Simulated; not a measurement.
# Hg8O4Cl4, PBE: a self-consistent calculation at fixed positions

Program: an electronic-structure code (development build), plane waves with its own PAW datasets. The cell is strained, with displaced atoms. It was generated, and needn't be a real material.

## Input

Lengths are in Å, energies in eV and positions fractional. Keys for the starting density, mixing and convergence are left out.

```yaml
crystal:
  lattice:
    - [-0.0117, 5.865495, -0.010447]
    - [2.102363, -2.946802, 5.570359]
    - [7.612036, -0.005247, -5.566985]
  atoms:
    - { symbol: Hg, position: [0.50939, 0.518787, 0.499779] }
    - { symbol: Hg, position: [0.007585, 0.506483, 0.997008] }
    - { symbol: Hg, position: [0.579902, 0.999244, 0.743786] }
    - { symbol: Hg, position: [0.397216, 0.989644, 0.238361] }
    - { symbol: Hg, position: [0.249941, 0.114103, 0.89808] }
    - { symbol: Hg, position: [0.157451, 0.911044, 0.603658] }
    - { symbol: Hg, position: [0.750932, 0.886673, 0.097094] }
    - { symbol: Hg, position: [0.848523, 0.101564, 0.381319] }
    - { symbol: O, position: [0.249608, 0.143873, 0.440699] }
    - { symbol: O, position: [0.111329, 0.847535, 0.070075] }
    - { symbol: O, position: [0.739272, 0.828978, 0.561124] }
    - { symbol: O, position: [0.901075, 0.170952, 0.946823] }
    - { symbol: Cl, position: [0.482903, 0.376513, 0.13315] }
    - { symbol: Cl, position: [0.103261, 0.608775, 0.360932] }
    - { symbol: Cl, position: [0.501189, 0.604626, 0.852962] }
    - { symbol: Cl, position: [0.891958, 0.397305, 0.643332] }
kpoints:
  mp_grid: { grid: [4, 3, 2], shift: [0.0, 0.0, 0.5] }
magnetization:
  spin_polarized: false
scf:
  occupations: { method: fermi_dirac }
  lower_state_search: "off"
hamiltonian:
  pseudopotentials: { kind: paw }
  xc: pbe
basis:
  ecutwfc: 420
```

## Result

- Free energy: -117090.3865 eV per cell, -7318.1492 eV per atom (its zero depends on the PAW datasets)
- Energy extrapolated to zero smearing: -117090.3865 eV per cell
- Valence electrons: 212
- k-points at the start of the run: 12
- Spin: not polarised

Electrons near each atom are the smooth valence density's integral over a sphere (radii in Å: Hg 1.40, O 0.95, Cl 1.28). The spheres may overlap, only waves up to 11 Å⁻¹ are summed, and the values aren't ionic charges.

| Atom | Electrons |
|---|---|
| Hg 1 | 18.87 |
| Hg 2 | 18.79 |
| Hg 3 | 18.61 |
| Hg 4 | 18.73 |
| Hg 5 | 18.62 |
| Hg 6 | 18.62 |
| Hg 7 | 18.59 |
| Hg 8 | 18.55 |
| O 9 | 5.53 |
| O 10 | 5.67 |
| O 11 | 5.70 |
| O 12 | 5.61 |
| Cl 13 | 6.24 |
| Cl 14 | 6.20 |
| Cl 15 | 6.20 |
| Cl 16 | 6.17 |

Long-wave Fourier components of the smooth valence density, as its integral over the cell times exp(-iG·r), in electrons:

| h k l | d, Å | Re | Im |
|---|---|---|---|
| 0 0 1 | 9.086 | 2.33 | -0.56 |
| 0 1 0 | 5.730 | 48.7 | 2.54 |
| 0 1 -1 | 5.566 | -1.77 | -0.55 |
| 1 -1 0 | 5.232 | -1.34 | -0.90 |
| 1 0 0 | 5.210 | -3.22 | -2.96 |
| 1 -1 1 | 4.790 | -5.39 | 0.05 |
| 1 0 -1 | 4.783 | 7.30 | 0.90 |
| 0 0 2 | 4.543 | 26.6 | -3.12 |
| 0 1 1 | 4.349 | 1.23 | -4.17 |
| 1 -1 -1 | 4.316 | -19.5 | -0.03 |
| 1 0 1 | 4.296 | 20.4 | -4.44 |
| 0 1 -2 | 4.140 | -74.0 | 6.98 |
| 1 0 -2 | 3.656 | 21.4 | -3.39 |
| 1 -1 2 | 3.655 | 19.4 | 1.14 |

This state isn't known to be the ground state.
